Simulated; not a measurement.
# BH4, B3LYP: a self-consistent calculation at fixed positions

Program: an electronic-structure code (development build), plane waves with its own PAW datasets. The system is an isolated atom, molecule or cluster in a periodic box.

## Input

Lengths are in Å, energies in eV and positions fractional. Keys for the starting density, mixing and convergence are left out.

```yaml
crystal:
  lattice:
    - [11.078821, 0.0, 0.0]
    - [0.0, 11.28944, 0.0]
    - [0.0, 0.0, 11.054749]
  atoms:
    - { symbol: B, position: [0.527171728, 0.504572236, 0.519611418] }
    - { symbol: H, position: [0.545649361, 0.414118919, 0.574104733] }
    - { symbol: H, position: [0.562664877, 0.585881081, 0.577089377] }
    - { symbol: H, position: [0.421991717, 0.514056723, 0.501144533] }
    - { symbol: H, position: [0.578008283, 0.499714307, 0.422910623] }
kpoints:
  mp_grid: { grid: [1, 1, 1], shift: [0, 0, 0] }
magnetization:
  spin_polarized: true
scf:
  occupations: { method: fermi_dirac }
hamiltonian:
  pseudopotentials: { kind: paw }
  xc: b3lyp
basis:
  ecutwfc: 420
```

## Result

- Free energy: -217.8547 eV per cell, -43.5709 eV per atom (its zero depends on the PAW datasets)
- Energy extrapolated to zero smearing: -217.8546 eV per cell
- Valence electrons: 7
- k-points at the start of the run: 1
- Spin: collinear
- Total spin moment of the cell: about -1.0 μB

Electrons near each atom are the smooth valence density's integral over a sphere (radii in Å: B 1.15, H 0.66). The spheres may overlap, only waves up to 11 Å⁻¹ are summed, and the values aren't ionic charges. The spin moments are the program's own, from other spheres that don't overlap.

| Atom | Electrons | Spin moment, μB |
|---|---|---|
| B 1 | 3.53 | -0.05 |
| H 2 | 0.73 | -0.10 |
| H 3 | 0.77 | -0.06 |
| H 4 | 0.75 | -0.08 |
| H 5 | 0.70 | -0.13 |

Long-wave Fourier components of the smooth valence density, as its integral over the cell times exp(-iG·r), in electrons:

| h k l | d, Å | Re | Im |
|---|---|---|---|
| 0 1 0 | 11.289 | -6.43 | 0.18 |
| 1 0 0 | 11.079 | -6.32 | 1.12 |
| 0 0 1 | 11.055 | -6.35 | 0.81 |
| 1 1 0 | 7.907 | 5.82 | -1.14 |
| 1 -1 0 | 7.907 | 5.80 | -0.83 |
| 0 1 1 | 7.899 | 5.79 | -0.82 |
| 0 1 -1 | 7.899 | 5.89 | 0.50 |
| 1 0 1 | 7.825 | 5.57 | -1.71 |
| 1 0 -1 | 7.825 | 5.91 | -0.18 |
| 1 1 1 | 6.431 | -5.13 | 1.57 |
| 1 1 -1 | 6.431 | -5.47 | 0.37 |
| 1 -1 1 | 6.431 | -5.18 | 1.35 |
| 1 -1 -1 | 6.431 | -5.36 | 0.04 |
| 0 2 0 | 5.645 | 4.98 | -0.31 |

This state isn't known to be the ground state.
